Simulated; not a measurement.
# BrNRh3, PBE with spin-orbit coupling: a self-consistent calculation at fixed positions

Program: an electronic-structure code (development build), plane waves with its own PAW datasets. The cell is a known structure type with other elements put in, at an estimated volume. It was generated, and needn't be a real material.

## Input

Lengths are in Å, energies in eV and positions fractional. Keys for the starting density, mixing and convergence are left out.

```yaml
crystal:
  lattice:
    - [4.268402, 0.0, 0.0]
    - [0.0, 4.268402, 0.0]
    - [0.0, 0.0, 4.268402]
  atoms:
    - { symbol: Br, position: [0.0, 0.0, 0.0] }
    - { symbol: "N", position: [0.5, 0.5, 0.5] }
    - { symbol: Rh, position: [0.0, 0.5, 0.5], spin: 1, spin_axis: [0.0, 0.0, 1.0] }
    - { symbol: Rh, position: [0.5, 0.0, 0.5], spin: 1, spin_axis: [0.0, 0.0, 1.0] }
    - { symbol: Rh, position: [0.5, 0.5, 0.0], spin: 1, spin_axis: [0.0, 0.0, 1.0] }
kpoints:
  mp_grid: { grid: [4, 4, 4], shift: [0.5, 0.5, 0.5] }
magnetization:
  noncollinear: true
  spin_orbit: true
scf:
  occupations: { method: fermi_dirac }
hamiltonian:
  pseudopotentials: { kind: paw_fr }
  xc: pbe
basis:
  ecutwfc: 420
```

## Result

- Free energy: -22378.4681 eV per cell, -4475.6936 eV per atom (its zero depends on the PAW datasets)
- Energy extrapolated to zero smearing: -22378.3435 eV per cell
- Valence electrons: 63
- k-points at the start of the run: 6
- Spin: spinor wavefunctions, with every site's spin moment under 0.01 μB

Electrons near each atom are the smooth valence density's integral over a sphere (radii in Å: Br 1.40, N 1.02, Rh 1.40). The spheres may overlap, only waves up to 11 Å⁻¹ are summed, and the values aren't ionic charges.

| Atom | Electrons |
|---|---|
| Br 1 | 5.97 |
| N 2 | 4.86 |
| Rh 3 | 16.09 |
| Rh 4 | 16.09 |
| Rh 5 | 16.09 |

Long-wave Fourier components of the smooth valence density, as its integral over the cell times exp(-iG·r), in electrons:

| h k l | d, Å | Re | Im |
|---|---|---|---|
| 0 0 1 | 4.268 | -12.9 | 0.00 |
| 0 1 0 | 4.268 | -12.9 | 0.00 |
| 1 0 0 | 4.268 | -12.9 | 0.00 |
| 0 1 1 | 3.018 | -4.70 | 0.00 |
| 0 1 -1 | 3.018 | -4.70 | 0.00 |
| 1 0 1 | 3.018 | -4.70 | 0.00 |
| 1 0 -1 | 3.018 | -4.70 | 0.00 |
| 1 1 0 | 3.018 | -4.70 | 0.00 |
| 1 -1 0 | 3.018 | -4.70 | 0.00 |
| 1 1 1 | 2.464 | 25.5 | 0.00 |
| 1 1 -1 | 2.464 | 25.5 | 0.00 |
| 1 -1 1 | 2.464 | 25.5 | 0.00 |
| 1 -1 -1 | 2.464 | 25.5 | 0.00 |
| 0 0 2 | 2.134 | 25.4 | 0.00 |

This state isn't known to be the ground state.
